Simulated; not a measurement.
# Ga4Cd2S8, PBE: a self-consistent calculation at fixed positions

Program: an electronic-structure code (development build), plane waves with its own PAW datasets. The cell is a slab in vacuum. It was generated, and needn't be a real material.

## Input

Lengths are in Å, energies in eV and positions fractional. Keys for the starting density, mixing and convergence are left out.

```yaml
crystal:
  lattice:
    - [6.434697, 0.0, 0.0]
    - [2.486764, -5.099769, 0.0]
    - [0.0, 0.0, 26.35774249]
  atoms:
    - { symbol: Ga, position: [0.271234, 0.340792, 0.4156085] }
    - { symbol: Ga, position: [0.746628, 0.105052, 0.60396901] }
    - { symbol: Ga, position: [0.883069, 0.062105, 0.46708938] }
    - { symbol: Ga, position: [0.34977, 0.822083, 0.65284236] }
    - { symbol: Cd, position: [0.010114, 0.965042, 0.32248589] }
    - { symbol: Cd, position: [0.516491, 0.739907, 0.51116949] }
    - { symbol: S, position: [0.950734, 0.298024, 0.39825674] }
    - { symbol: S, position: [0.422413, 0.060242, 0.58683058] }
    - { symbol: S, position: [0.60833, 0.94804, 0.4297956] }
    - { symbol: S, position: [0.060803, 0.713937, 0.62247092] }
    - { symbol: S, position: [0.172862, 0.627526, 0.48687469] }
    - { symbol: S, position: [0.636064, 0.408496, 0.67751411] }
    - { symbol: S, position: [0.360729, 0.578011, 0.34979071] }
    - { symbol: S, position: [0.839135, 0.323368, 0.53722543] }
kpoints:
  mp_grid: { grid: [3, 4, 1], shift: [0.5, 0.5, 0.0] }
magnetization:
  spin_polarized: false
scf:
  occupations: { method: gaussian, width: 0.1305 }
  lower_state_search: "off"
hamiltonian:
  pseudopotentials: { kind: paw }
  xc: pbe
efield:
  axis: 3
  dipole_correction: true
basis:
  ecutwfc: 420
```

## Result

- Free energy: -38862.7352 eV per cell, -2775.9097 eV per atom (its zero depends on the PAW datasets)
- Energy extrapolated to zero smearing: -38862.7248 eV per cell
- Valence electrons: 140
- k-points at the start of the run: 6
- Spin: not polarised

Electrons near each atom are the smooth valence density's integral over a sphere (radii in Å: Ga 1.40, Cd 1.40, S 1.32). The spheres may overlap, only waves up to 11 Å⁻¹ are summed, and the values aren't ionic charges.

| Atom | Electrons |
|---|---|
| Ga 1 | 12.15 |
| Ga 2 | 12.14 |
| Ga 3 | 12.09 |
| Ga 4 | 11.88 |
| Cd 5 | 18.55 |
| Cd 6 | 18.70 |
| S 7 | 5.33 |
| S 8 | 5.33 |
| S 9 | 5.29 |
| S 10 | 5.22 |
| S 11 | 5.28 |
| S 12 | 5.17 |
| S 13 | 5.18 |
| S 14 | 5.35 |

Long-wave Fourier components of the smooth valence density, as the integral over the cell of the density times exp(-iG·r), in electrons:

| h k l | d, Å | Re | Im |
|---|---|---|---|
| 0 0 1 | 26.358 | -107 | -4.61 |
| 0 0 2 | 13.179 | 37.7 | 3.12 |
| 0 0 3 | 8.786 | 12.5 | 1.27 |
| 0 0 4 | 6.589 | -15.3 | 0.47 |
| 1 0 0 | 5.784 | -0.42 | -0.63 |
| 1 0 1 | 5.649 | -2.47 | -26.0 |
| 1 0 -1 | 5.649 | 13.2 | 20.8 |
| 1 0 2 | 5.296 | -2.39 | 33.3 |
| 1 0 -2 | 5.296 | -25.5 | -14.4 |
| 0 0 5 | 5.271 | -9.36 | -10.7 |
| 0 1 0 | 5.100 | 26.0 | 9.16 |
| 1 1 0 | 5.088 | 34.3 | -2.20 |
| 0 1 1 | 5.007 | -23.4 | -10.6 |
| 0 1 -1 | 5.007 | -10.8 | -1.12 |

This state isn't known to be the ground state.
